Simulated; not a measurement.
# NaBr6YCs2, PBE: a self-consistent calculation at fixed positions

Program: an electronic-structure code (development build), plane waves with its own PAW datasets. The cell is strained, with displaced atoms. It was generated, and needn't be a real material.

## Input

Lengths are in Å, energies in eV and positions fractional. Keys for the starting density, mixing and convergence are left out.

```yaml
crystal:
  lattice:
    - [0.065256, 5.599717, 5.437738]
    - [5.964976, -0.111011, 5.614004]
    - [5.8359, 5.646907, 0.018065]
  atoms:
    - { symbol: Na, position: [0.462594, 0.528276, 0.51235] }
    - { symbol: Br, position: [0.731112, 0.265169, 0.217159] }
    - { symbol: Br, position: [0.216039, 0.788228, 0.24539] }
    - { symbol: Br, position: [0.240733, 0.77839, 0.698583] }
    - { symbol: Br, position: [0.809613, 0.265921, 0.742955] }
    - { symbol: Br, position: [0.223199, 0.310607, 0.741842] }
    - { symbol: Br, position: [0.779923, 0.747139, 0.225304] }
    - { symbol: "Y", position: [0.981055, 0.003098, 0.000814] }
    - { symbol: Cs, position: [0.244226, 0.267193, 0.186119] }
    - { symbol: Cs, position: [0.733702, 0.734948, 0.786304] }
kpoints:
  mp_grid: { grid: [3, 3, 3], shift: [0.5, 0.0, 0.5] }
magnetization:
  spin_polarized: false
scf:
  occupations: { method: fermi_dirac }
  lower_state_search: "off"
hamiltonian:
  pseudopotentials: { kind: paw }
  xc: pbe
basis:
  ecutwfc: 420
```

## Result

- Free energy: -33393.0334 eV per cell, -3339.3033 eV per atom (its zero depends on the PAW datasets)
- Energy extrapolated to zero smearing: -33393.0334 eV per cell
- Valence electrons: 80
- k-points at the start of the run: 14
- Spin: not polarised

Electrons near each atom are the smooth valence density's integral over a sphere (radii in Å: Na 1.40, Br 1.40, Y 1.40, Cs 1.40). The spheres may overlap, only waves up to 11 Å⁻¹ are summed, and the values aren't ionic charges.

| Atom | Electrons |
|---|---|
| Na 1 | 8.37 |
| Br 2 | 6.11 |
| Br 3 | 6.13 |
| Br 4 | 6.11 |
| Br 5 | 6.19 |
| Br 6 | 6.14 |
| Br 7 | 6.17 |
| Y 8 | 8.92 |
| Cs 9 | 6.68 |
| Cs 10 | 6.68 |

Long-wave Fourier components of the smooth valence density, as its integral over the cell times exp(-iG·r), in electrons:

| h k l | d, Å | Re | Im |
|---|---|---|---|
| 0 1 0 | 6.723 | -1.48 | 1.43 |
| 1 1 1 | 6.547 | 0.05 | 0.11 |
| 0 0 1 | 6.526 | 4.83 | 0.90 |
| 1 0 0 | 6.446 | 5.59 | -1.33 |
| 0 1 1 | 5.865 | 14.5 | -7.11 |
| 1 0 1 | 5.677 | 15.1 | 5.73 |
| 1 1 0 | 5.513 | 14.4 | -0.52 |
| 1 -1 0 | 4.100 | 14.3 | 3.38 |
| 1 2 1 | 4.087 | 14.5 | -1.23 |
| 1 1 2 | 4.058 | 14.6 | -0.65 |
| 0 1 -1 | 4.011 | 13.7 | -0.74 |
| 1 0 -1 | 3.951 | 13.7 | 4.53 |
| 2 1 1 | 3.901 | 15.0 | 10.5 |
| 0 2 1 | 3.560 | -3.43 | 3.12 |

This state isn't known to be the ground state.
